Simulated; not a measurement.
# NW, PBE: a self-consistent calculation at fixed positions

Program: an electronic-structure code (development build), plane waves with its own PAW datasets. The cell is strained, with displaced atoms. It was generated, and needn't be a real material.

## Input

Lengths are in Å, energies in eV and positions fractional. Keys for the starting density, mixing and convergence are left out.

```yaml
crystal:
  lattice:
    - [1.46087, 2.47258, -0.020141]
    - [-1.416046, 2.446701, -0.001331]
    - [-0.018419, -0.01214, 2.726531]
  atoms:
    - { symbol: "N", position: [0.990596, 0.026869, 0.045595] }
    - { symbol: W, position: [0.35023, 0.321687, 0.4319] }
kpoints:
  mp_grid: { grid: [7, 7, 7], shift: [0.5, 0.0, 0.5] }
magnetization:
  spin_polarized: false
scf:
  occupations: { method: fermi_dirac }
  lower_state_search: "off"
hamiltonian:
  pseudopotentials: { kind: paw }
  xc: pbe
basis:
  ecutwfc: 420
```

## Result

- Free energy: -10768.0249 eV per cell, -5384.0124 eV per atom (its zero depends on the PAW datasets)
- Energy extrapolated to zero smearing: -10768.0093 eV per cell
- Valence electrons: 19
- k-points at the start of the run: 172
- Spin: not polarised

Electrons near each atom are the smooth valence density's integral over a sphere (radii in Å: N 1.02, W 1.40). The spheres may overlap, only waves up to 11 Å⁻¹ are summed, and the values aren't ionic charges.

| Atom | Electrons |
|---|---|
| N 1 | 5.33 |
| W 2 | 13.50 |

Long-wave Fourier components of the smooth valence density, as the integral over the cell of the density times exp(-iG·r), in electrons:

| h k l | d, Å | Re | Im |
|---|---|---|---|
| 0 0 1 | 2.726 | -3.05 | -3.69 |
| 1 0 0 | 2.503 | -0.60 | -4.51 |
| 0 1 0 | 2.464 | 0.27 | -5.56 |
| 1 1 0 | 2.459 | 0.09 | 4.66 |
| 1 0 -1 | 1.858 | 4.64 | 2.26 |
| 0 1 1 | 1.834 | 1.67 | 2.41 |
| 1 1 -1 | 1.834 | 1.98 | -2.89 |
| 1 0 1 | 1.829 | 2.39 | 2.72 |
| 0 1 -1 | 1.822 | 4.20 | 2.22 |
| 1 1 1 | 1.818 | 4.13 | -2.59 |
| 1 -1 0 | 1.438 | 2.46 | -0.05 |
| 2 1 0 | 1.435 | 2.44 | -0.26 |
| 1 2 0 | 1.413 | 2.33 | -0.20 |
| 0 0 2 | 1.363 | 1.52 | 0.51 |

This state isn't known to be the ground state.
